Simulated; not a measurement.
# Cs2Cr2Cl6, a composed functional: a self-consistent calculation at fixed positions

Program: an electronic-structure code (development build), plane waves with its own PAW datasets. The cell is a slab in vacuum. It was generated, and needn't be a real material.

## Input

Lengths are in Å, energies in eV and positions fractional. Keys for the starting density, mixing and convergence are left out.

```yaml
crystal:
  lattice:
    - [7.660132, 0.0, 0.0]
    - [3.782984, 6.401163, 0.0]
    - [0.0, 0.0, 21.46298175]
  atoms:
    - { symbol: Cs, position: [0.327131, 0.329097, 0.39603072] }
    - { symbol: Cs, position: [0.682664, 0.615813, 0.52936724] }
    - { symbol: Cr, position: [0.011501, 0.974242, 0.4698823] }
    - { symbol: Cr, position: [0.996283, 0.962566, 0.60396929] }
    - { symbol: Cl, position: [0.165757, 0.624698, 0.54460825] }
    - { symbol: Cl, position: [0.30734, 0.837032, 0.39740132] }
    - { symbol: Cl, position: [0.164477, 0.087898, 0.53613232] }
    - { symbol: Cl, position: [0.856053, 0.308235, 0.39833539] }
    - { symbol: Cl, position: [0.692667, 0.101587, 0.54414539] }
    - { symbol: Cl, position: [0.823692, 0.838927, 0.39666113] }
kpoints:
  mp_grid: { grid: [3, 3, 1], shift: [0.0, 0.5, 0.0] }
magnetization:
  spin_polarized: false
scf:
  occupations: { method: fermi_dirac }
  lower_state_search: "off"
hamiltonian:
  pseudopotentials: { kind: paw }
  xc: { exchange: slater, correlation: lda }
efield:
  axis: 3
  dipole_correction: true
basis:
  ecutwfc: 420
```

## Result

- Free energy: -23925.3512 eV per cell, -2392.5351 eV per atom (its zero depends on the PAW datasets)
- Energy extrapolated to zero smearing: -23924.9812 eV per cell
- Valence electrons: 88
- k-points at the start of the run: 5
- Spin: not polarised

Electrons near each atom are the smooth valence density's integral over a sphere (radii in Å: Cs 1.40, Cr 1.40, Cl 1.28). The spheres may overlap, only waves up to 11 Å⁻¹ are summed, and the values aren't ionic charges.

| Atom | Electrons |
|---|---|
| Cs 1 | 6.65 |
| Cs 2 | 6.66 |
| Cr 3 | 12.97 |
| Cr 4 | 13.00 |
| Cl 5 | 6.12 |
| Cl 6 | 6.10 |
| Cl 7 | 6.23 |
| Cl 8 | 6.09 |
| Cl 9 | 6.15 |
| Cl 10 | 6.09 |

Long-wave Fourier components of the smooth valence density, as its integral over the cell times exp(-iG·r), in electrons:

| h k l | d, Å | Re | Im |
|---|---|---|---|
| 0 0 1 | 21.463 | -76.8 | -5.17 |
| 0 0 2 | 10.732 | 48.6 | 6.34 |
| 0 0 3 | 7.154 | -15.9 | -2.33 |
| 1 0 0 | 6.595 | 27.6 | -0.54 |
| 1 1 0 | 6.552 | 25.7 | 4.31 |
| 0 1 0 | 6.401 | 26.2 | 5.75 |
| 1 0 1 | 6.304 | -25.4 | 5.16 |
| 1 0 -1 | 6.304 | -23.2 | -4.57 |
| 1 1 1 | 6.266 | -24.7 | 2.20 |
| 1 1 -1 | 6.266 | -20.7 | -8.65 |
| 0 1 1 | 6.134 | -25.3 | -0.57 |
| 0 1 -1 | 6.134 | -20.8 | -9.94 |
| 1 0 2 | 5.619 | 17.5 | -6.59 |
| 1 0 -2 | 5.619 | 14.1 | 7.11 |

This state isn't known to be the ground state.
